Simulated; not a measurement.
# SbMn2Na3O6, a composed functional: a self-consistent calculation at fixed positions

Program: an electronic-structure code (development build), plane waves with its own PAW datasets. The cell is strained, with displaced atoms. It was generated, and needn't be a real material.

## Input

Lengths are in Å, energies in eV and positions fractional. Keys for the starting density, mixing and convergence are left out.

```yaml
crystal:
  lattice:
    - [2.54715, 4.607995, -0.102261]
    - [2.794033, -4.750904, 0.028976]
    - [1.879676, 0.026362, -5.509982]
  atoms:
    - { symbol: Sb, position: [0.012429, 0.005519, 0.997204] }
    - { symbol: Mn, position: [0.64923, 0.328501, 0.008841] }
    - { symbol: Mn, position: [0.334777, 0.685256, 0.99088] }
    - { symbol: Na, position: [0.489694, 0.483069, 0.507557] }
    - { symbol: Na, position: [0.817621, 0.157037, 0.473204] }
    - { symbol: Na, position: [0.171558, 0.847161, 0.486315] }
    - { symbol: O, position: [0.642876, 0.920327, 0.222009] }
    - { symbol: O, position: [0.059939, 0.389385, 0.779889] }
    - { symbol: O, position: [0.356691, 0.038526, 0.795012] }
    - { symbol: O, position: [0.93106, 0.612135, 0.217392] }
    - { symbol: O, position: [0.74132, 0.735045, 0.813473] }
    - { symbol: O, position: [0.250282, 0.249638, 0.166381] }
kpoints:
  mp_grid: { grid: [4, 4, 4], shift: [0.5, 0.5, 0.0] }
magnetization:
  spin_polarized: false
scf:
  occupations: { method: fermi_dirac }
  lower_state_search: "off"
hamiltonian:
  pseudopotentials: { kind: paw }
  xc: { exchange: rpw86, correlation: pbe }
basis:
  ecutwfc: 420
```

## Result

- Free energy: -22305.2457 eV per cell, -1858.7705 eV per atom (its zero depends on the PAW datasets)
- Energy extrapolated to zero smearing: -22305.0670 eV per cell
- Valence electrons: 108
- k-points at the start of the run: 32
- Spin: not polarised

Electrons near each atom are the smooth valence density's integral over a sphere (radii in Å: Sb 1.40, Mn 1.40, Na 1.40, O 0.95). The spheres may overlap, only waves up to 11 Å⁻¹ are summed, and the values aren't ionic charges.

| Atom | Electrons |
|---|---|
| Sb 1 | 14.16 |
| Mn 2 | 14.63 |
| Mn 3 | 14.58 |
| Na 4 | 8.49 |
| Na 5 | 8.51 |
| Na 6 | 8.46 |
| O 7 | 5.74 |
| O 8 | 5.64 |
| O 9 | 5.79 |
| O 10 | 5.68 |
| O 11 | 5.69 |
| O 12 | 5.83 |

Long-wave Fourier components of the smooth valence density, as its integral over the cell times exp(-iG·r), in electrons:

| h k l | d, Å | Re | Im |
|---|---|---|---|
| 0 0 1 | 5.482 | 24.4 | -1.21 |
| 1 -1 0 | 4.673 | 1.39 | -2.32 |
| 0 1 0 | 4.540 | 2.57 | 0.51 |
| 1 0 0 | 4.320 | -0.52 | -1.47 |
| 0 1 1 | 4.135 | -0.89 | -0.90 |
| 1 0 1 | 4.039 | 2.98 | -3.05 |
| 1 -1 1 | 3.608 | 0.94 | -1.28 |
| 1 -1 -1 | 3.507 | 0.89 | -1.58 |
| 0 1 -1 | 3.084 | 0.07 | 1.62 |
| 1 0 -1 | 2.982 | -5.50 | -0.90 |
| 0 0 2 | 2.741 | 25.7 | 2.95 |
| 0 1 2 | 2.722 | -5.04 | 1.17 |
| 1 -2 0 | 2.721 | 6.48 | 2.59 |
| 1 0 2 | 2.716 | -7.46 | -1.36 |

This state isn't known to be the ground state.
